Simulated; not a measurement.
# Sr2TaO6, r2SCAN: a self-consistent calculation at fixed positions

Program: an electronic-structure code (development build), plane waves with its own PAW datasets. The cell is a crystal's, with a point defect. It was generated, and needn't be a real material.

## Input

Lengths are in Å, energies in eV and positions fractional. Keys for the starting density, mixing and convergence are left out.

```yaml
crystal:
  lattice:
    - [0.000634, 4.043921, 4.065692]
    - [4.026343, 0.007247, 4.05908]
    - [4.035368, 4.046333, -0.001778]
  atoms:
    - { symbol: Sr, position: [0.255507, 0.229333, 0.247623] }
    - { symbol: Sr, position: [0.743005, 0.751367, 0.753495] }
    - { symbol: Ta, position: [0.507145, 0.484437, 0.506961] }
    - { symbol: O, position: [0.739765, 0.239176, 0.286071] }
    - { symbol: O, position: [0.23872, 0.744245, 0.250838] }
    - { symbol: O, position: [0.256523, 0.754094, 0.748251] }
    - { symbol: O, position: [0.734894, 0.255905, 0.741204] }
    - { symbol: O, position: [0.256875, 0.253868, 0.765984] }
    - { symbol: O, position: [0.734821, 0.756417, 0.239826] }
kpoints:
  mp_grid: { grid: [4, 4, 4], shift: [0.5, 0.0, 0.5] }
magnetization:
  spin_polarized: false
scf:
  occupations: { method: fermi_dirac, width: 0.0556 }
  lower_state_search: "off"
hamiltonian:
  pseudopotentials: { kind: paw }
  xc: r2scan
basis:
  ecutwfc: 500
```

## Result

- Free energy: -20469.4440 eV per cell, -2274.3827 eV per atom (its zero depends on the PAW datasets)
- Energy extrapolated to zero smearing: -20469.3683 eV per cell
- Valence electrons: 69
- k-points at the start of the run: 32
- Spin: not polarised

Electrons near each atom are the smooth valence density's integral over a sphere (radii in Å: Sr 1.40, Ta 1.40, O 0.95). The spheres may overlap, only waves up to 11 Å⁻¹ are summed, and the values aren't ionic charges.

| Atom | Electrons |
|---|---|
| Sr 1 | 7.96 |
| Sr 2 | 7.95 |
| Ta 3 | 12.16 |
| O 4 | 5.65 |
| O 5 | 5.49 |
| O 6 | 5.51 |
| O 7 | 5.66 |
| O 8 | 5.60 |
| O 9 | 5.54 |

Long-wave Fourier components of the smooth valence density, as its integral over the cell times exp(-iG·r), in electrons:

| h k l | d, Å | Re | Im |
|---|---|---|---|
| 0 0 1 | 4.676 | -9.62 | 0.53 |
| 1 1 1 | 4.673 | -11.7 | -0.08 |
| 1 0 0 | 4.672 | -11.1 | 0.42 |
| 0 1 0 | 4.662 | -7.96 | -0.91 |
| 1 1 0 | 4.063 | 6.50 | 0.90 |
| 1 0 1 | 4.042 | 6.44 | -2.80 |
| 0 1 1 | 4.030 | 6.66 | 0.37 |
| 2 1 1 | 2.867 | 6.55 | -1.85 |
| 1 0 -1 | 2.865 | 6.38 | -0.85 |
| 0 1 -1 | 2.864 | 5.97 | 2.89 |
| 1 2 1 | 2.859 | 6.08 | 3.61 |
| 1 1 2 | 2.857 | 6.24 | 0.36 |
| 1 -1 0 | 2.850 | 6.04 | -1.49 |
| 2 1 0 | 2.449 | -4.95 | 0.04 |

This state isn't known to be the ground state.
